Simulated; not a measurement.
# ScV2O8K3, r2SCAN: a self-consistent calculation at fixed positions

Program: an electronic-structure code (development build), plane waves with its own PAW datasets. The cell is strained, with displaced atoms. It was generated, and needn't be a real material.

## Input

Lengths are in Å, energies in eV and positions fractional. Keys for the starting density, mixing and convergence are left out.

```yaml
crystal:
  lattice:
    - [5.86704414, -0.11267963, -0.01060776]
    - [-3.03110555, 5.11693226, -0.06880569]
    - [-0.01375634, -0.11097432, 7.34241062]
  atoms:
    - { symbol: Sc, position: [0.99840045, 0.00161664, 0.49903258] }
    - { symbol: V, position: [0.66569602, 0.33167067, 0.74662168] }
    - { symbol: V, position: [0.33299735, 0.66424575, 0.25492195] }
    - { symbol: O, position: [0.66983599, 0.33572455, 0.96664022] }
    - { symbol: O, position: [0.33248543, 0.66544337, 0.03533492] }
    - { symbol: O, position: [0.33789367, 0.16606496, 0.6654513] }
    - { symbol: O, position: [0.83308033, 0.17150775, 0.66709571] }
    - { symbol: O, position: [0.82762333, 0.66109236, 0.66664058] }
    - { symbol: O, position: [0.17345116, 0.3409705, 0.33387244] }
    - { symbol: O, position: [0.17023434, 0.83474336, 0.33463574] }
    - { symbol: O, position: [0.6621759, 0.83307891, 0.33277737] }
    - { symbol: K, position: [0.66751758, 0.33321101, 0.30913659] }
    - { symbol: K, position: [0.32948692, 0.66364099, 0.68934243] }
    - { symbol: K, position: [0.99827816, 0.99854687, 0.99867147] }
kpoints:
  mp_grid: { grid: [4, 4, 3], shift: [0.0, 0.5, 0.5] }
magnetization:
  spin_polarized: false
scf:
  occupations: { method: fermi_dirac, width: 0.0118 }
  lower_state_search: "off"
hamiltonian:
  pseudopotentials: { kind: paw }
  xc: r2scan
basis:
  ecutwfc: 500
```

## Result

- Free energy: -17168.7394 eV per cell, -1226.3385 eV per atom (its zero depends on the PAW datasets)
- Energy extrapolated to zero smearing: -17168.7394 eV per cell
- Valence electrons: 112
- k-points at the start of the run: 24
- Spin: not polarised

Electrons near each atom are the smooth valence density's integral over a sphere (radii in Å: Sc 1.40, V 1.40, O 0.95, K 1.40). The spheres may overlap, only waves up to 11 Å⁻¹ are summed, and the values aren't ionic charges.

| Atom | Electrons |
|---|---|
| Sc 1 | 9.91 |
| V 2 | 14.69 |
| V 3 | 14.72 |
| O 4 | 5.76 |
| O 5 | 5.76 |
| O 6 | 5.77 |
| O 7 | 5.73 |
| O 8 | 5.72 |
| O 9 | 5.74 |
| O 10 | 5.71 |
| O 11 | 5.77 |
| K 12 | 7.87 |
| K 13 | 7.87 |
| K 14 | 7.80 |

Long-wave Fourier components of the smooth valence density, as its integral over the cell times exp(-iG·r), in electrons:

| h k l | d, Å | Re | Im |
|---|---|---|---|
| 0 0 1 | 7.340 | -14.4 | -0.08 |
| 1 -1 0 | 5.160 | -2.60 | 0.23 |
| 0 1 0 | 5.056 | -2.81 | -0.25 |
| 1 0 0 | 4.990 | -2.54 | 0.02 |
| 1 -1 1 | 4.244 | 10.6 | -0.36 |
| 0 1 -1 | 4.223 | -23.3 | 0.01 |
| 1 -1 -1 | 4.199 | -23.2 | 0.02 |
| 1 0 -1 | 4.163 | 10.7 | 0.09 |
| 0 1 1 | 4.107 | 10.3 | 0.13 |
| 1 0 1 | 4.091 | -22.9 | 0.56 |
| 0 0 2 | 3.670 | -19.8 | 0.18 |
| 0 1 -2 | 3.013 | 15.5 | -0.11 |
| 1 -1 2 | 3.007 | 18.3 | 0.17 |
| 1 0 -2 | 2.983 | 18.4 | -0.05 |

This state isn't known to be the ground state.
